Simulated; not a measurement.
# I4Bi4, a composed functional: a self-consistent calculation at fixed positions

Program: an electronic-structure code (development build), plane waves with its own PAW datasets. The cell is strained, with displaced atoms. It was generated, and needn't be a real material.

## Input

Lengths are in Å, energies in eV and positions fractional. Keys for the starting density, mixing and convergence are left out.

```yaml
crystal:
  lattice:
    - [-0.007409, 4.429159, -0.024168]
    - [7.077761, -2.226609, -0.029955]
    - [3.224984, 0.049098, -10.313847]
  atoms:
    - { symbol: I, position: [0.835724, 0.7414, 0.635412] }
    - { symbol: I, position: [0.024363, 0.252444, 0.416068] }
    - { symbol: Bi, position: [0.216937, 0.410366, 0.675062] }
    - { symbol: Bi, position: [0.804635, 0.631663, 0.265078] }
    - { symbol: Bi, position: [0.788323, 0.662893, 0.979734] }
    - { symbol: Bi, position: [0.227982, 0.303817, 0.039885] }
    - { symbol: I, position: [0.581245, 0.125379, 0.801963] }
    - { symbol: I, position: [0.491013, 0.95906, 0.240136] }
kpoints:
  mp_grid: { grid: [4, 3, 2], shift: [0.5, 0.5, 0.0] }
magnetization:
  spin_polarized: false
scf:
  occupations: { method: fermi_dirac }
  lower_state_search: "off"
hamiltonian:
  pseudopotentials: { kind: paw }
  xc: { exchange: r2scan, correlation: pbe }
basis:
  ecutwfc: 500
```

## Result

- Free energy: -79747.6374 eV per cell, -9968.4547 eV per atom (its zero depends on the PAW datasets)
- Energy extrapolated to zero smearing: -79747.6194 eV per cell
- Valence electrons: 128
- k-points at the start of the run: 12
- Spin: not polarised

Electrons near each atom are the smooth valence density's integral over a sphere (radii in Å: I 1.40, Bi 1.40). The spheres may overlap, only waves up to 11 Å⁻¹ are summed, and the values aren't ionic charges.

| Atom | Electrons |
|---|---|
| I 1 | 15.08 |
| I 2 | 15.06 |
| Bi 3 | 12.58 |
| Bi 4 | 12.61 |
| Bi 5 | 12.75 |
| Bi 6 | 12.68 |
| I 7 | 15.10 |
| I 8 | 15.06 |

Long-wave Fourier components of the smooth valence density, as the integral over the cell of the density times exp(-iG·r), in electrons:

| h k l | d, Å | Re | Im |
|---|---|---|---|
| 0 0 1 | 10.294 | 1.45 | 0.04 |
| 0 1 0 | 6.739 | -6.35 | -5.42 |
| 0 1 1 | 6.639 | 5.88 | -4.47 |
| 0 0 2 | 5.147 | -16.3 | -4.66 |
| 0 1 -1 | 4.986 | -5.39 | 6.40 |
| 0 1 2 | 4.866 | 1.06 | 2.41 |
| 1 -1 0 | 4.216 | 12.6 | 2.47 |
| 1 0 0 | 4.200 | 4.86 | 14.0 |
| 1 0 1 | 4.040 | -17.6 | -0.79 |
| 1 -1 -1 | 4.023 | -0.98 | -17.9 |
| 1 -1 1 | 3.790 | 2.73 | -7.86 |
| 1 0 -1 | 3.753 | -14.9 | 0.89 |
| 0 1 -2 | 3.597 | -29.9 | -16.8 |
| 0 2 1 | 3.536 | 8.96 | -15.5 |

This state isn't known to be the ground state.
